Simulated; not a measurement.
# ClAl3Au3, PBE: a self-consistent calculation at fixed positions

Program: an electronic-structure code (development build), plane waves with its own PAW datasets. The system is an isolated atom, molecule or cluster in a periodic box.

## Input

Lengths are in Å, energies in eV and positions fractional. Keys for the starting density, mixing and convergence are left out.

```yaml
crystal:
  lattice:
    - [13.091266, 0.0, 0.0]
    - [0.0, 17.106948, 0.0]
    - [0.0, 0.0, 11.113689]
  atoms:
    - { symbol: Cl, position: [0.636130154, 0.599902734, 0.40081583] }
    - { symbol: Al, position: [0.466724159, 0.547715517, 0.495774645] }
    - { symbol: Au, position: [0.526665972, 0.448771213, 0.531026891] }
    - { symbol: Al, position: [0.593891021, 0.355084837, 0.561475469] }
    - { symbol: Au, position: [0.399807123, 0.642901443, 0.467039571] }
    - { symbol: Al, position: [0.340268277, 0.739606238, 0.427583373] }
    - { symbol: Au, position: [0.659731723, 0.260393762, 0.59918417] }
kpoints:
  mp_grid: { grid: [1, 1, 1], shift: [0.0, 0.0, 0.0] }
magnetization:
  spin_polarized: false
scf:
  occupations: { method: fermi_dirac, width: 0.0611 }
  lower_state_search: "off"
hamiltonian:
  pseudopotentials: { kind: paw }
  xc: pbe
total_charge: -1
basis:
  ecutwfc: 420
```

## Result

- Free energy: -42124.0298 eV per cell, -6017.7185 eV per atom (its zero depends on the PAW datasets)
- Energy extrapolated to zero smearing: -42124.0129 eV per cell
- Valence electrons: 74
- k-points at the start of the run: 1
- Spin: not polarised

Electrons near each atom are the smooth valence density's integral over a sphere (radii in Å: Cl 1.28, Al 1.40, Au 1.40). The spheres may overlap, only waves up to 11 Å⁻¹ are summed, and the values aren't ionic charges.

| Atom | Electrons |
|---|---|
| Cl 1 | 6.12 |
| Al 2 | 4.82 |
| Au 3 | 18.44 |
| Al 4 | 5.09 |
| Au 5 | 18.45 |
| Al 6 | 3.25 |
| Au 7 | 18.05 |

Long-wave Fourier components of the smooth valence density, as its integral over the cell times exp(-iG·r), in electrons:

| h k l | d, Å | Re | Im |
|---|---|---|---|
| 0 1 0 | 17.107 | -41.3 | -4.30 |
| 1 0 0 | 13.091 | -54.4 | 11.7 |
| 0 0 1 | 11.114 | -64.1 | 6.20 |
| 1 1 0 | 10.396 | 59.7 | -0.75 |
| 1 -1 0 | 10.396 | 9.22 | -2.46 |
| 0 1 1 | 9.320 | 55.9 | 3.10 |
| 0 1 -1 | 9.320 | 18.5 | 0.95 |
| 0 2 0 | 8.553 | -6.33 | -10.1 |
| 1 0 1 | 8.472 | 38.0 | -11.5 |
| 1 0 -1 | 8.472 | 58.2 | -4.15 |
| 1 1 1 | 7.592 | -63.5 | 9.22 |
| 1 1 -1 | 7.592 | -41.8 | -7.64 |
| 1 -1 1 | 7.592 | 1.76 | -7.97 |
| 1 -1 -1 | 7.592 | -21.9 | 8.65 |

This state isn't known to be the ground state.
